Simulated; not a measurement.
# S4GaInCd, PBE: a self-consistent calculation at fixed positions

Program: an electronic-structure code (development build), plane waves with its own PAW datasets. The cell matches entry 1538374 of the Crystallography Open Database, at 1.015 times its volume per atom.

## Input

Lengths are in Å, energies in eV and positions fractional. Keys for the starting density, mixing and convergence are left out.

```yaml
crystal:
  lattice:
    - [3.934268, 0.0, 0.0]
    - [-1.967134, 3.407177, 0.0]
    - [0.0, 0.0, 12.787629]
  atoms:
    - { symbol: S, position: [0.0, 0.0, 0.342] }
    - { symbol: S, position: [0.3333, 0.6667, 0.102] }
    - { symbol: Ga, position: [0.3333, 0.6667, 0.286] }
    - { symbol: In, position: [0.3333, 0.6667, 0.804] }
    - { symbol: Cd, position: [0.0, 0.0, 0.537] }
    - { symbol: S, position: [0.6667, 0.3333, 0.923] }
    - { symbol: S, position: [0.3333, 0.6667, 0.611] }
kpoints:
  mp_grid: { grid: [5, 5, 2], shift: [0.0, 0.0, 0.5] }
magnetization:
  spin_polarized: false
scf:
  occupations: { method: methfessel_paxton, width: 0.0573 }
  lower_state_search: "off"
hamiltonian:
  pseudopotentials: { kind: paw }
  xc: pbe
basis:
  ecutwfc: 420
```

## Result

- Free energy: -21244.7078 eV per cell, -3034.9583 eV per atom (its zero depends on the PAW datasets)
- Energy extrapolated to zero smearing: -21244.7073 eV per cell
- Valence electrons: 70
- k-points at the start of the run: 15
- Spin: not polarised

Electrons near each atom are the smooth valence density's integral over a sphere (radii in Å: S 1.32, Ga 1.40, In 1.40, Cd 1.40). The spheres may overlap, only waves up to 11 Å⁻¹ are summed, and the values aren't ionic charges.

| Atom | Electrons |
|---|---|
| S 1 | 5.42 |
| S 2 | 5.01 |
| Ga 3 | 12.08 |
| In 4 | 11.36 |
| Cd 5 | 18.88 |
| S 6 | 5.04 |
| S 7 | 5.48 |

Long-wave Fourier components of the smooth valence density, as the integral over the cell of the density times exp(-iG·r), in electrons:

| h k l | d, Å | Re | Im |
|---|---|---|---|
| 0 0 1 | 12.788 | -15.3 | 2.02 |
| 0 0 2 | 6.394 | 0.09 | 2.81 |
| 0 0 3 | 4.263 | -9.08 | 16.4 |
| 1 0 0 | 3.407 | 4.04 | -18.3 |
| 0 1 0 | 3.407 | 4.04 | 18.3 |
| 1 -1 0 | 3.407 | 4.02 | 18.3 |
| 0 1 1 | 3.292 | -14.7 | -1.09 |
| 0 1 -1 | 3.292 | -19.6 | -2.49 |
| 1 0 1 | 3.292 | -19.6 | 2.49 |
| 1 0 -1 | 3.292 | -14.7 | 1.09 |
| 1 -1 1 | 3.292 | -14.7 | -1.09 |
| 1 -1 -1 | 3.292 | -19.6 | -2.49 |
| 0 0 4 | 3.197 | 7.30 | -28.3 |
| 0 1 2 | 3.007 | 15.5 | -18.8 |

This state isn't known to be the ground state.
